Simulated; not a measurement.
# Rh4Er2, PBE +U: a self-consistent calculation at fixed positions

Program: an electronic-structure code (development build), plane waves with its own PAW datasets. The cell is a known structure type with other elements put in, then strained and with its atoms displaced. It was generated, and needn't be a real material.

## Input

Lengths are in Å, energies in eV and positions fractional. Keys for the starting density, mixing and convergence are left out.

```yaml
crystal:
  lattice:
    - [-0.024277, 3.593231, 3.628509]
    - [3.72888, -0.041161, 3.645392]
    - [3.65566, 3.536895, 0.032059]
  atoms:
    - { symbol: Rh, position: [0.626197, 0.591589, 0.656116] }
    - { symbol: Rh, position: [0.126705, 0.587705, 0.639775] }
    - { symbol: Rh, position: [0.607015, 0.611483, 0.155962] }
    - { symbol: Rh, position: [0.660401, 0.123295, 0.628189] }
    - { symbol: Er, position: [0.992728, 0.005537, 0.988489] }
    - { symbol: Er, position: [0.260363, 0.192946, 0.262825] }
kpoints:
  mp_grid: { grid: [4, 4, 4], shift: [0.0, 0.0, 0.0] }
magnetization:
  spin_polarized: true
scf:
  occupations: { method: fermi_dirac }
hamiltonian:
  pseudopotentials: { kind: paw }
  xc: pbe
  hubbard:
    projectors: all-electron-ortho-atomic
    sites:
      - { species: Er, l: f, u_eff: 4.58 }
      - { species: Rh, l: d, u_eff: 2.0 }
basis:
  ecutwfc: 420
```

## Result

- Free energy: -49782.0429 eV per cell, -8297.0072 eV per atom (its zero depends on the PAW datasets)
- Energy extrapolated to zero smearing: -49781.9714 eV per cell
- Valence electrons: 112
- k-points at the start of the run: 36
- Spin: collinear
- Total spin moment of the cell: about 6.0 μB

Electrons near each atom are the smooth valence density's integral over a sphere (radii in Å: Rh 1.40, Er 1.40). The spheres may overlap, only waves up to 11 Å⁻¹ are summed, and the values aren't ionic charges. The spin moments are the program's own, from other spheres that don't overlap.

| Atom | Electrons | Spin moment, μB |
|---|---|---|
| Rh 1 | 16.71 | -0.02 |
| Rh 2 | 16.66 | -0.02 |
| Rh 3 | 16.70 | -0.02 |
| Rh 4 | 16.73 | -0.02 |
| Er 5 | 20.06 | 2.98 |
| Er 6 | 20.06 | 2.98 |

Long-wave Fourier components of the smooth valence density, as the integral over the cell of the density times exp(-iG·r), in electrons:

| h k l | d, Å | Re | Im |
|---|---|---|---|
| 0 1 0 | 4.248 | 0.04 | -3.23 |
| 1 0 0 | 4.223 | -1.48 | 3.15 |
| 1 1 1 | 4.185 | -5.97 | 0.74 |
| 0 0 1 | 4.137 | -1.90 | 3.94 |
| 0 1 1 | 3.703 | 4.04 | -3.80 |
| 1 1 0 | 3.621 | 5.44 | -4.56 |
| 1 0 1 | 3.585 | -3.11 | 4.70 |
| 1 -1 0 | 2.611 | 25.0 | -1.54 |
| 1 2 1 | 2.606 | 23.5 | 11.9 |
| 1 0 -1 | 2.572 | 25.7 | -3.88 |
| 2 1 1 | 2.553 | 24.2 | -0.56 |
| 1 1 2 | 2.542 | 25.1 | 5.20 |
| 0 1 -1 | 2.542 | 23.1 | 7.76 |
| 0 2 1 | 2.246 | 11.9 | 23.3 |

This state isn't known to be the ground state. An open f shell has many self-consistent states, and a run often ends in a higher one.
